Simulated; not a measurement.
# Ir5Co2Na5, r2SCAN: a self-consistent calculation at fixed positions

Program: an electronic-structure code (development build), plane waves with its own PAW datasets. The cell is a known structure type with other elements put in, at an estimated volume. It was generated, and needn't be a real material.

## Input

Lengths are in Å, energies in eV and positions fractional. Keys for the starting density, mixing and convergence are left out.

```yaml
crystal:
  lattice:
    - [0.0, 0.0, 5.911564]
    - [4.346739, -4.346739, 2.955782]
    - [4.346739, 4.346739, -2.955782]
  atoms:
    - { symbol: Ir, position: [0.0, 0.3101, 0.3101] }
    - { symbol: Ir, position: [0.3101, 0.6899, 0.3101] }
    - { symbol: Ir, position: [0.0, 0.6899, 0.6899] }
    - { symbol: Ir, position: [0.6899, 0.3101, 0.6899] }
    - { symbol: Co, position: [0.733, 0.5, 0.5] }
    - { symbol: Co, position: [0.233, 0.5, 0.5] }
    - { symbol: Ir, position: [0.506, 0.0, 0.0] }
    - { symbol: Na, position: [0.971, 0.0, 0.0] }
    - { symbol: Na, position: [0.5203, 0.0, 0.4166] }
    - { symbol: Na, position: [0.5203, 0.5834, 0.0] }
    - { symbol: Na, position: [0.1037, 0.0, 0.5834] }
    - { symbol: Na, position: [0.1037, 0.4166, 0.0] }
kpoints:
  mp_grid: { grid: [4, 3, 3], shift: [0.0, 0.5, 0.5] }
magnetization:
  spin_polarized: false
scf:
  occupations: { method: fermi_dirac }
  lower_state_search: "off"
hamiltonian:
  pseudopotentials: { kind: paw }
  xc: r2scan
basis:
  ecutwfc: 500
```

## Result

- Free energy: -77435.1907 eV per cell, -6452.9326 eV per atom (its zero depends on the PAW datasets)
- Energy extrapolated to zero smearing: -77434.9760 eV per cell
- Valence electrons: 164
- k-points at the start of the run: 14
- Spin: not polarised

Electrons near each atom are the smooth valence density's integral over a sphere (radii in Å: Ir 1.40, Co 1.39, Na 1.40). The spheres may overlap, only waves up to 11 Å⁻¹ are summed, and the values aren't ionic charges.

| Atom | Electrons |
|---|---|
| Ir 1 | 16.12 |
| Ir 2 | 16.11 |
| Ir 3 | 16.12 |
| Ir 4 | 16.11 |
| Co 5 | 17.73 |
| Co 6 | 17.73 |
| Ir 7 | 15.65 |
| Na 8 | 8.65 |
| Na 9 | 8.57 |
| Na 10 | 8.57 |
| Na 11 | 8.57 |
| Na 12 | 8.57 |

Long-wave Fourier components of the smooth valence density, as its integral over the cell times exp(-iG·r), in electrons:

| h k l | d, Å | Re | Im |
|---|---|---|---|
| 0 0 1 | 6.147 | -28.0 | 0.00 |
| 0 1 0 | 6.147 | -28.0 | 0.00 |
| 1 0 0 | 4.888 | 8.07 | -5.58 |
| 1 0 -1 | 4.888 | 8.07 | -5.58 |
| 1 1 0 | 4.888 | 8.07 | -5.58 |
| 1 1 -1 | 4.888 | 8.07 | -5.58 |
| 0 1 1 | 4.347 | 30.5 | 0.00 |
| 0 1 -1 | 4.347 | 30.5 | 0.00 |
| 1 0 1 | 3.248 | -25.2 | 7.34 |
| 1 0 -2 | 3.248 | -25.2 | 7.34 |
| 1 1 1 | 3.248 | -25.2 | 7.34 |
| 1 1 -2 | 3.248 | -25.2 | 7.34 |
| 1 2 0 | 3.248 | -25.2 | 7.34 |
| 1 2 -1 | 3.248 | -25.2 | 7.34 |

This state isn't known to be the ground state.
